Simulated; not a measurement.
# Li2PbSi, PBE: a self-consistent calculation at fixed positions

Program: an electronic-structure code (development build), plane waves with its own PAW datasets. The cell is a known structure type with other elements put in, then strained and with its atoms displaced. It was generated, and needn't be a real material.

## Input

Lengths are in Å, energies in eV and positions fractional. Keys for the starting density, mixing and convergence are left out.

```yaml
crystal:
  lattice:
    - [-0.049108, 3.342785, 3.290797]
    - [3.416136, 0.007036, 3.234654]
    - [3.445687, 3.316192, -0.022515]
  atoms:
    - { symbol: Li, position: [0.277314, 0.228722, 0.245296] }
    - { symbol: Pb, position: [0.055709, 0.969765, 0.021578] }
    - { symbol: Si, position: [0.741952, 0.716096, 0.751247] }
    - { symbol: Li, position: [0.470796, 0.498676, 0.535263] }
kpoints:
  mp_grid: { grid: [5, 5, 5], shift: [0.0, 0.0, 0.5] }
magnetization:
  spin_polarized: false
scf:
  occupations: { method: fermi_dirac }
  lower_state_search: "off"
hamiltonian:
  pseudopotentials: { kind: paw }
  xc: pbe
basis:
  ecutwfc: 420
```

## Result

- Free energy: -12951.2415 eV per cell, -3237.8104 eV per atom (its zero depends on the PAW datasets)
- Energy extrapolated to zero smearing: -12951.2141 eV per cell
- Valence electrons: 24
- k-points at the start of the run: 63
- Spin: not polarised

Electrons near each atom are the smooth valence density's integral over a sphere (radii in Å: Li 1.40, Pb 1.40, Si 1.40). The spheres may overlap, only waves up to 11 Å⁻¹ are summed, and the values aren't ionic charges.

| Atom | Electrons |
|---|---|
| Li 1 | 2.66 |
| Pb 2 | 12.16 |
| Si 3 | 3.09 |
| Li 4 | 2.66 |

Long-wave Fourier components of the smooth valence density, as its integral over the cell times exp(-iG·r), in electrons:

| h k l | d, Å | Re | Im |
|---|---|---|---|
| 1 0 0 | 3.918 | 6.32 | -3.78 |
| 0 0 1 | 3.876 | 7.31 | -1.00 |
| 1 1 1 | 3.843 | 7.29 | -2.34 |
| 0 1 0 | 3.831 | 6.92 | 1.51 |
| 0 1 1 | 3.455 | 7.06 | -0.61 |
| 1 0 1 | 3.326 | 5.97 | -3.74 |
| 1 1 0 | 3.273 | 6.75 | -1.19 |
| 1 0 -1 | 2.404 | 9.02 | -0.87 |
| 1 -1 0 | 2.403 | 8.38 | -3.17 |
| 1 1 2 | 2.389 | 8.64 | -2.63 |
| 1 2 1 | 2.349 | 8.92 | -0.27 |
| 2 1 1 | 2.345 | 7.79 | -3.24 |
| 0 1 -1 | 2.321 | 8.54 | 2.31 |
| 1 -1 -1 | 2.084 | 3.27 | -1.00 |

This state isn't known to be the ground state.
